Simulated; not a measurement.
# ScAg, a composed functional: a self-consistent calculation at fixed positions

Program: an electronic-structure code (development build), plane waves with its own PAW datasets. The cell matches entry 1509537 of the Crystallography Open Database, at 1.023 times its volume per atom.

## Input

Lengths are in Å, energies in eV and positions fractional. Keys for the starting density, mixing and convergence are left out.

```yaml
crystal:
  lattice:
    - [3.437469, 0.0, 0.0]
    - [0.0, 3.437469, 0.0]
    - [0.0, 0.0, 3.437469]
  atoms:
    - { symbol: Sc, position: [0.5, 0.5, 0.5] }
    - { symbol: Ag, position: [0.0, 0.0, 0.0] }
kpoints:
  mp_grid: { grid: [5, 5, 5], shift: [0.0, 0.0, 0.0] }
magnetization:
  spin_polarized: false
scf:
  occupations: { method: fermi_dirac }
  lower_state_search: "off"
hamiltonian:
  pseudopotentials: { kind: paw }
  xc:
    exchange: { pbe: { weight: 1.0, kappa: 1.099, mu: 0.1406 } }
    correlation: pbe
basis:
  ecutwfc: 420
```

## Result

- Free energy: -9644.1189 eV per cell, -4822.0595 eV per atom (its zero depends on the PAW datasets)
- Energy extrapolated to zero smearing: -9644.0958 eV per cell
- Valence electrons: 30
- k-points at the start of the run: 10
- Spin: not polarised

Electrons near each atom are the smooth valence density's integral over a sphere (radii in Å: Sc 1.40, Ag 1.40). The spheres may overlap, only waves up to 11 Å⁻¹ are summed, and the values aren't ionic charges.

| Atom | Electrons |
|---|---|
| Sc 1 | 9.42 |
| Ag 2 | 18.15 |

Long-wave Fourier components of the smooth valence density, as its integral over the cell times exp(-iG·r), in electrons:

| h k l | d, Å | Re | Im |
|---|---|---|---|
| 0 0 1 | 3.438 | 6.85 | 0.00 |
| 0 1 0 | 3.438 | 6.85 | 0.00 |
| 1 0 0 | 3.438 | 6.85 | 0.00 |
| 0 1 1 | 2.431 | 15.6 | 0.00 |
| 0 1 -1 | 2.431 | 15.6 | 0.00 |
| 1 0 1 | 2.431 | 15.6 | 0.00 |
| 1 0 -1 | 2.431 | 15.6 | 0.00 |
| 1 1 0 | 2.431 | 15.6 | 0.00 |
| 1 -1 0 | 2.431 | 15.6 | 0.00 |
| 1 1 1 | 1.985 | 4.08 | 0.00 |
| 1 1 -1 | 1.985 | 4.08 | 0.00 |
| 1 -1 1 | 1.985 | 4.08 | 0.00 |
| 1 -1 -1 | 1.985 | 4.08 | 0.00 |
| 0 0 2 | 1.719 | 9.74 | 0.00 |

This state isn't known to be the ground state.
